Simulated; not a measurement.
# IAs4O6K, PBE: a self-consistent calculation at fixed positions

Program: an electronic-structure code (development build), plane waves with its own PAW datasets. The cell is strained, with displaced atoms. It was generated, and needn't be a real material.

## Input

Lengths are in Å, energies in eV and positions fractional. Keys for the starting density, mixing and convergence are left out.

```yaml
crystal:
  lattice:
    - [2.555182, 4.406641, -0.005867]
    - [-2.557833, 4.408171, -0.025993]
    - [0.034969, -0.031962, 8.825529]
  atoms:
    - { symbol: I, position: [0.00278, 0.994251, 0.999735] }
    - { symbol: As, position: [0.335386, 0.332121, 0.217971] }
    - { symbol: As, position: [0.668702, 0.664137, 0.215494] }
    - { symbol: As, position: [0.336993, 0.328537, 0.7848] }
    - { symbol: As, position: [0.668872, 0.662181, 0.782578] }
    - { symbol: O, position: [0.499214, 0.495554, 0.322993] }
    - { symbol: O, position: [0.500768, 0.001914, 0.322999] }
    - { symbol: O, position: [0.003532, 0.492047, 0.322473] }
    - { symbol: O, position: [0.998708, 0.49848, 0.677297] }
    - { symbol: O, position: [0.495948, 0.995618, 0.676209] }
    - { symbol: O, position: [0.501538, 0.497064, 0.677528] }
    - { symbol: K, position: [0.005206, 0.997439, 0.501331] }
kpoints:
  mp_grid: { grid: [4, 4, 2], shift: [0.5, 0.5, 0.5] }
magnetization:
  spin_polarized: false
scf:
  occupations: { method: fermi_dirac }
  lower_state_search: "off"
hamiltonian:
  pseudopotentials: { kind: paw }
  xc: pbe
basis:
  ecutwfc: 420
```

## Result

- Free energy: -31878.8314 eV per cell, -2656.5693 eV per atom (its zero depends on the PAW datasets)
- Energy extrapolated to zero smearing: -31878.8314 eV per cell
- Valence electrons: 122
- k-points at the start of the run: 16
- Spin: not polarised

Electrons near each atom are the smooth valence density's integral over a sphere (radii in Å: I 1.40, As 1.40, O 0.95, K 1.40). The spheres may overlap, only waves up to 11 Å⁻¹ are summed, and the values aren't ionic charges.

| Atom | Electrons |
|---|---|
| I 1 | 15.11 |
| As 2 | 15.80 |
| As 3 | 15.42 |
| As 4 | 15.48 |
| As 5 | 15.69 |
| O 6 | 5.90 |
| O 7 | 5.88 |
| O 8 | 5.89 |
| O 9 | 5.88 |
| O 10 | 5.88 |
| O 11 | 5.90 |
| K 12 | 7.82 |

Long-wave Fourier components of the smooth valence density, as the integral over the cell of the density times exp(-iG·r), in electrons:

| h k l | d, Å | Re | Im |
|---|---|---|---|
| 0 0 1 | 8.825 | 4.06 | 0.07 |
| 0 1 0 | 4.424 | -14.9 | -0.40 |
| 1 0 0 | 4.422 | -15.0 | -0.23 |
| 0 0 2 | 4.413 | -42.7 | 0.03 |
| 1 1 0 | 4.407 | -14.7 | -0.19 |
| 0 1 -1 | 3.971 | 5.98 | 0.30 |
| 1 0 1 | 3.958 | 5.55 | 0.14 |
| 1 1 -1 | 3.954 | 5.20 | 0.29 |
| 1 0 -1 | 3.948 | 5.95 | 0.15 |
| 0 1 1 | 3.938 | 5.34 | 0.62 |
| 1 1 1 | 3.932 | 6.36 | 0.48 |
| 0 1 -2 | 3.141 | 39.1 | 1.19 |
| 1 1 -2 | 3.130 | 40.2 | 0.36 |
| 1 0 2 | 3.128 | 40.2 | -0.69 |

This state isn't known to be the ground state.
